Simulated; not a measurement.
# KNi2In9, a composed functional: a self-consistent calculation at fixed positions

Program: an electronic-structure code (development build), plane waves with its own PAW datasets. The cell matches entry 4301695 of the Crystallography Open Database, at 1.020 times its volume per atom.

## Input

Lengths are in Å, energies in eV and positions fractional. Keys for the starting density, mixing and convergence are left out.

```yaml
crystal:
  lattice:
    - [4.424395, 7.663275, 0.0]
    - [-4.424395, 7.663275, 0.0]
    - [0.0, 0.0, 4.265617]
  atoms:
    - { symbol: K, position: [0.0, 0.0, 0.0] }
    - { symbol: Ni, position: [0.3333, 0.3334, 0.0] }
    - { symbol: Ni, position: [0.6666, 0.6667, 0.0] }
    - { symbol: In, position: [0.20837, 0.20837, 0.5] }
    - { symbol: In, position: [0.79163, 0.41674, 0.5] }
    - { symbol: In, position: [0.58326, 0.20837, 0.5] }
    - { symbol: In, position: [0.79163, 0.79163, 0.5] }
    - { symbol: In, position: [0.20837, 0.58326, 0.5] }
    - { symbol: In, position: [0.41674, 0.79163, 0.5] }
    - { symbol: In, position: [0.0, 0.5, 0.0] }
    - { symbol: In, position: [0.5, 0.5, 0.0] }
    - { symbol: In, position: [0.5, 0.0, 0.0] }
kpoints:
  mp_grid: { grid: [3, 3, 4], shift: [0.0, 0.0, 0.5] }
magnetization:
  spin_polarized: false
scf:
  occupations: { method: cold, width: 0.0193 }
  lower_state_search: "off"
hamiltonian:
  pseudopotentials: { kind: paw }
  xc: { exchange: { rpbe: 0.85, rpw86: 0.15 }, correlation: vwn5 }
basis:
  ecutwfc: 420
```

## Result

- Free energy: -64339.5080 eV per cell, -5361.6257 eV per atom (its zero depends on the PAW datasets)
- Energy extrapolated to zero smearing: -64339.5080 eV per cell
- Valence electrons: 162
- k-points at the start of the run: 8
- Spin: not polarised

Electrons near each atom are the smooth valence density's integral over a sphere (radii in Å: K 1.40, Ni 1.38, In 1.40). The spheres may overlap, only waves up to 11 Å⁻¹ are summed, and the values aren't ionic charges.

| Atom | Electrons |
|---|---|
| K 1 | 7.84 |
| Ni 2 | 17.70 |
| Ni 3 | 17.70 |
| In 4 | 11.48 |
| In 5 | 11.48 |
| In 6 | 11.48 |
| In 7 | 11.48 |
| In 8 | 11.48 |
| In 9 | 11.48 |
| In 10 | 11.61 |
| In 11 | 11.61 |
| In 12 | 11.61 |

Long-wave Fourier components of the smooth valence density, as its integral over the cell times exp(-iG·r), in electrons:

| h k l | d, Å | Re | Im |
|---|---|---|---|
| 1 0 0 | 7.663 | -29.2 | -0.01 |
| 0 1 0 | 7.663 | -29.2 | 0.01 |
| 1 1 0 | 7.663 | -29.2 | 0.00 |
| 1 -1 0 | 4.424 | 20.0 | 0.02 |
| 1 2 0 | 4.424 | 20.0 | -0.01 |
| 2 1 0 | 4.424 | 20.0 | 0.01 |
| 0 0 1 | 4.266 | 8.51 | 0.00 |
| 2 0 0 | 3.832 | -4.29 | -0.01 |
| 0 2 0 | 3.832 | -4.29 | 0.01 |
| 2 2 0 | 3.832 | -4.30 | 0.00 |
| 0 1 1 | 3.727 | -11.9 | 0.00 |
| 0 1 -1 | 3.727 | -11.9 | 0.00 |
| 1 0 1 | 3.727 | -11.9 | 0.00 |
| 1 0 -1 | 3.727 | -11.9 | 0.00 |

This state isn't known to be the ground state.
